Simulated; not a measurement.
# Hg2La2, a composed functional: a self-consistent calculation at fixed positions

Program: an electronic-structure code (development build), plane waves with its own PAW datasets. The cell is strained, with displaced atoms. It was generated, and needn't be a real material.

## Input

Lengths are in Å, energies in eV and positions fractional. Keys for the starting density, mixing and convergence are left out.

```yaml
crystal:
  lattice:
    - [7.721751, 0.018118, 0.001701]
    - [0.009059, 3.879284, 0.001059]
    - [0.000851, 0.001059, 3.88726]
  atoms:
    - { symbol: Hg, position: [0.983101, 0.045452, 0.948467] }
    - { symbol: Hg, position: [0.532113, 0.980623, 0.985858] }
    - { symbol: La, position: [0.220582, 0.526893, 0.498181] }
    - { symbol: La, position: [0.753837, 0.474043, 0.555716] }
kpoints:
  mp_grid: { grid: [2, 3, 3], shift: [0, 0, 0] }
magnetization:
  spin_polarized: false
scf:
  occupations: { method: cold, width: 0.2701 }
hamiltonian:
  pseudopotentials: { kind: paw }
  xc:
    exchange: pbe
    correlation: pbe
    exx: { coeff: 0.16, omega: 0.253 }
basis:
  ecutwfc: 420
```

## Result

The hybrid ran on the mesh above. Its free energy and density were then corrected to a 3×5×5 mesh, by adding the change that a PBE run showed between the two meshes.

- Free energy: -40138.4951 eV per cell, -10034.6238 eV per atom (its zero depends on the PAW datasets)
- Valence electrons: 62
- k-points at the start of the run: 10
- Spin: not polarised

Electrons near each atom are the smooth valence density's integral over a sphere (radii in Å: Hg 1.40, La 1.40). The spheres may overlap, only waves up to 11 Å⁻¹ are summed, and the values aren't ionic charges.

| Atom | Electrons |
|---|---|
| Hg 1 | 18.76 |
| Hg 2 | 18.65 |
| La 3 | 8.16 |
| La 4 | 8.25 |

Long-wave Fourier components of the smooth valence density, as its integral over the cell times exp(-iG·r), in electrons:

| h k l | d, Å | Re | Im |
|---|---|---|---|
| 1 0 0 | 7.722 | 2.19 | 5.85 |
| 0 0 1 | 3.887 | 18.1 | 8.06 |
| 0 1 0 | 3.879 | 18.0 | -2.39 |
| 2 0 0 | 3.861 | 17.4 | -4.51 |
| 1 1 0 | 3.473 | 0.43 | -1.38 |
| 1 0 1 | 3.473 | -3.96 | 7.62 |
| 1 0 -1 | 3.471 | 0.99 | 1.13 |
| 1 -1 0 | 3.460 | -2.95 | 9.52 |
| 0 1 1 | 2.747 | 29.3 | 1.72 |
| 0 1 -1 | 2.745 | 27.1 | -5.21 |
| 2 1 0 | 2.743 | 29.1 | -3.00 |
| 2 0 1 | 2.740 | 26.9 | 2.27 |
| 2 0 -1 | 2.739 | 27.8 | -4.58 |
| 2 -1 0 | 2.730 | 26.0 | 0.72 |

This state isn't known to be the ground state.
